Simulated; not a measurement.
# Mo2Si4Na2, a composed functional: a self-consistent calculation at fixed positions

Program: an electronic-structure code (development build), plane waves with its own PAW datasets. The cell is a known structure type with other elements put in, at an estimated volume. It was generated, and needn't be a real material.

## Input

Lengths are in Å, energies in eV and positions fractional. Keys for the starting density, mixing and convergence are left out.

```yaml
crystal:
  lattice:
    - [3.208262, 0.0, 0.0]
    - [-1.604131, 2.778442, 0.0]
    - [0.0, 0.0, 12.64522]
  atoms:
    - { symbol: Mo, position: [0.6667, 0.3333, 0.25] }
    - { symbol: Mo, position: [0.3334, 0.6667, 0.75] }
    - { symbol: Si, position: [0.3333, 0.6667, 0.1418] }
    - { symbol: Si, position: [0.6666, 0.3333, 0.6418] }
    - { symbol: Si, position: [0.3333, 0.6667, 0.3582] }
    - { symbol: Si, position: [0.6667, 0.3334, 0.8582] }
    - { symbol: Na, position: [0.0, 0.0, 0.0] }
    - { symbol: Na, position: [0.0, 0.0, 0.5] }
kpoints:
  mp_grid: { grid: [6, 6, 2], shift: [0.0, 0.0, 0.0] }
magnetization:
  spin_polarized: false
scf:
  occupations: { method: fermi_dirac }
  lower_state_search: "off"
hamiltonian:
  pseudopotentials: { kind: paw }
  xc: { exchange: rpbe, correlation: lyp }
basis:
  ecutwfc: 420
```

## Result

- Free energy: -15452.0338 eV per cell, -1931.5042 eV per atom (its zero depends on the PAW datasets)
- Energy extrapolated to zero smearing: -15451.9510 eV per cell
- Valence electrons: 62
- k-points at the start of the run: 40
- Spin: not polarised

Electrons near each atom are the smooth valence density's integral over a sphere (radii in Å: Mo 1.40, Si 1.40, Na 1.40). The spheres may overlap, only waves up to 11 Å⁻¹ are summed, and the values aren't ionic charges.

| Atom | Electrons |
|---|---|
| Mo 1 | 13.61 |
| Mo 2 | 13.61 |
| Si 3 | 4.05 |
| Si 4 | 4.05 |
| Si 5 | 4.05 |
| Si 6 | 4.05 |
| Na 7 | 8.79 |
| Na 8 | 8.79 |

Long-wave Fourier components of the smooth valence density, as its integral over the cell times exp(-iG·r), in electrons:

| h k l | d, Å | Re | Im |
|---|---|---|---|
| 0 0 2 | 6.323 | -10.4 | 0.00 |
| 0 0 4 | 3.161 | 25.3 | 0.00 |
| 0 1 0 | 2.778 | 3.74 | 0.00 |
| 1 0 0 | 2.778 | 3.74 | 0.00 |
| 1 -1 0 | 2.778 | 3.74 | 0.00 |
| 0 1 1 | 2.714 | -9.98 | 0.00 |
| 0 1 -1 | 2.714 | 9.98 | 0.00 |
| 1 0 1 | 2.714 | 9.97 | 0.00 |
| 1 0 -1 | 2.714 | -9.97 | 0.00 |
| 1 -1 1 | 2.714 | -9.97 | 0.00 |
| 1 -1 -1 | 2.714 | 9.97 | 0.00 |
| 0 1 2 | 2.544 | 19.0 | 0.00 |
| 0 1 -2 | 2.544 | 19.0 | 0.00 |
| 1 0 2 | 2.544 | 19.0 | 0.00 |

This state isn't known to be the ground state.
